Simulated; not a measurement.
# Mo2Cs4O8, a composed functional: a self-consistent calculation at fixed positions

Program: an electronic-structure code (development build), plane waves with its own PAW datasets. The cell is a known structure type with other elements put in, then strained and with its atoms displaced. It was generated, and needn't be a real material.

## Input

Lengths are in Å, energies in eV and positions fractional. Keys for the starting density, mixing and convergence are left out.

```yaml
crystal:
  lattice:
    - [-0.010225, 6.380552, 0.010588]
    - [6.743118, -3.200758, -0.3216]
    - [3.91555, -0.01752, -7.280801]
  atoms:
    - { symbol: Mo, position: [0.185965, 0.339094, 0.760305] }
    - { symbol: Mo, position: [0.83227, 0.633648, 0.228318] }
    - { symbol: Cs, position: [0.517878, 0.041504, 0.743408] }
    - { symbol: Cs, position: [0.471112, 0.982611, 0.246385] }
    - { symbol: O, position: [0.35175, 0.664195, 0.639818] }
    - { symbol: O, position: [0.656743, 0.327125, 0.384524] }
    - { symbol: O, position: [0.103524, 0.160043, 0.65731] }
    - { symbol: O, position: [0.910567, 0.828155, 0.343559] }
    - { symbol: Cs, position: [0.86056, 0.67337, 0.7647] }
    - { symbol: Cs, position: [0.158303, 0.304342, 0.277084] }
    - { symbol: O, position: [0.357205, 0.273456, 0.917582] }
    - { symbol: O, position: [0.085858, 0.709633, 0.064728] }
    - { symbol: O, position: [0.611027, 0.72967, 0.06864] }
    - { symbol: O, position: [0.932843, 0.294465, 0.925707] }
kpoints:
  mp_grid: { grid: [3, 3, 3], shift: [0.5, 0.5, 0.5] }
magnetization:
  spin_polarized: false
scf:
  occupations: { method: fermi_dirac }
  lower_state_search: "off"
hamiltonian:
  pseudopotentials: { kind: paw }
  xc: { exchange: r2scan, correlation: pbe }
basis:
  ecutwfc: 500
```

## Result

- Free energy: -37231.4929 eV per cell, -2659.3924 eV per atom (its zero depends on the PAW datasets)
- Energy extrapolated to zero smearing: -37231.4929 eV per cell
- Valence electrons: 112
- k-points at the start of the run: 14
- Spin: not polarised

Electrons near each atom are the smooth valence density's integral over a sphere (radii in Å: Mo 1.40, Cs 1.40, O 0.95). The spheres may overlap, only waves up to 11 Å⁻¹ are summed, and the values aren't ionic charges.

| Atom | Electrons |
|---|---|
| Mo 1 | 13.84 |
| Mo 2 | 13.30 |
| Cs 3 | 6.75 |
| Cs 4 | 6.72 |
| O 5 | 5.65 |
| O 6 | 5.74 |
| O 7 | 5.75 |
| O 8 | 5.57 |
| Cs 9 | 6.73 |
| Cs 10 | 6.73 |
| O 11 | 5.78 |
| O 12 | 5.69 |
| O 13 | 5.54 |
| O 14 | 5.62 |

Long-wave Fourier components of the smooth valence density, as its integral over the cell times exp(-iG·r), in electrons:

| h k l | d, Å | Re | Im |
|---|---|---|---|
| 0 0 1 | 7.089 | 8.25 | 1.63 |
| 0 1 1 | 6.363 | 14.7 | 3.10 |
| 0 1 0 | 5.785 | -10.4 | -2.25 |
| 1 -1 0 | 5.590 | 10.5 | -2.69 |
| 1 0 0 | 5.584 | 9.84 | -3.02 |
| 1 -1 -1 | 5.050 | 19.3 | -2.46 |
| 1 0 1 | 5.028 | 23.6 | -0.43 |
| 0 1 2 | 4.106 | 21.6 | 0.84 |
| 1 0 -1 | 3.941 | -18.1 | 0.86 |
| 1 -1 1 | 3.935 | -19.6 | 2.68 |
| 1 -2 -1 | 3.680 | -6.95 | 1.19 |
| 1 1 1 | 3.668 | -9.62 | -1.18 |
| 0 1 -1 | 3.655 | -21.8 | 2.12 |
| 0 0 2 | 3.545 | -24.7 | 1.30 |

This state isn't known to be the ground state.
